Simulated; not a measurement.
# Cd4As4Na4, a composed functional: a self-consistent calculation at fixed positions

Program: an electronic-structure code (development build), plane waves with its own PAW datasets. The cell is a slab in vacuum. It was generated, and needn't be a real material.

## Input

Lengths are in Å, energies in eV and positions fractional. Keys for the starting density, mixing and convergence are left out.

```yaml
crystal:
  lattice:
    - [8.148039, 0.0, 0.0]
    - [-0.397512, 7.424673, 0.0]
    - [0.0, 0.0, 19.64462279]
  atoms:
    - { symbol: Cd, position: [0.102764, 0.321959, 0.44115387] }
    - { symbol: Cd, position: [0.585272, 0.148328, 0.5403794] }
    - { symbol: Cd, position: [0.471035, 0.833266, 0.44976944] }
    - { symbol: Cd, position: [0.946255, 0.595684, 0.56260763] }
    - { symbol: As, position: [0.133024, 0.735614, 0.43534612] }
    - { symbol: As, position: [0.624697, 0.780898, 0.54818432] }
    - { symbol: As, position: [0.416427, 0.213379, 0.43268838] }
    - { symbol: As, position: [0.901417, 0.223688, 0.5437433] }
    - { symbol: Na, position: [0.654853, 0.487111, 0.43960972] }
    - { symbol: Na, position: [0.194691, 0.995888, 0.56731162] }
    - { symbol: Na, position: [0.866146, 0.969367, 0.45355408] }
    - { symbol: Na, position: [0.334785, 0.473521, 0.56231311] }
kpoints:
  mp_grid: { grid: [3, 3, 1], shift: [0.5, 0.0, 0.0] }
magnetization:
  spin_polarized: false
scf:
  occupations: { method: cold, width: 0.0477 }
  lower_state_search: "off"
hamiltonian:
  pseudopotentials: { kind: paw }
  xc:
    exchange: { pbe: { weight: 1.0, kappa: 0.557, mu: 0.1531 } }
    correlation: pbe
efield:
  axis: 3
  dipole_correction: true
  amplitude: -0.043
basis:
  ecutwfc: 420
```

## Result

- Free energy: -57971.7827 eV per cell, -4830.9819 eV per atom (its zero depends on the PAW datasets)
- Energy extrapolated to zero smearing: -57971.7827 eV per cell
- Valence electrons: 176
- k-points at the start of the run: 5
- Spin: not polarised

Electrons near each atom are the smooth valence density's integral over a sphere (radii in Å: Cd 1.40, As 1.40, Na 1.40). The spheres may overlap, only waves up to 11 Å⁻¹ are summed, and the values aren't ionic charges.

| Atom | Electrons |
|---|---|
| Cd 1 | 18.66 |
| Cd 2 | 18.81 |
| Cd 3 | 18.83 |
| Cd 4 | 18.59 |
| As 5 | 13.76 |
| As 6 | 14.04 |
| As 7 | 13.93 |
| As 8 | 13.99 |
| Na 9 | 8.27 |
| Na 10 | 8.19 |
| Na 11 | 8.37 |
| Na 12 | 8.20 |

Long-wave Fourier components of the smooth valence density, as its integral over the cell times exp(-iG·r), in electrons:

| h k l | d, Å | Re | Im |
|---|---|---|---|
| 0 0 1 | 19.645 | -163 | -3.09 |
| 0 0 2 | 9.822 | 129 | 5.00 |
| 1 0 0 | 8.136 | -3.66 | -0.18 |
| 1 0 1 | 7.517 | -7.94 | 2.99 |
| 1 0 -1 | 7.517 | 16.0 | -5.26 |
| 0 1 0 | 7.425 | 3.86 | -4.94 |
| 0 1 1 | 6.945 | -5.54 | 3.49 |
| 0 1 -1 | 6.945 | -3.35 | 6.25 |
| 0 0 3 | 6.548 | -79.9 | -5.03 |
| 1 0 2 | 6.266 | 16.6 | -2.48 |
| 1 0 -2 | 6.266 | -26.8 | 11.7 |
| 0 1 2 | 5.923 | 7.38 | -2.25 |
| 0 1 -2 | 5.923 | 4.65 | -7.06 |
| 1 -1 0 | 5.636 | -21.9 | 8.43 |

This state isn't known to be the ground state.
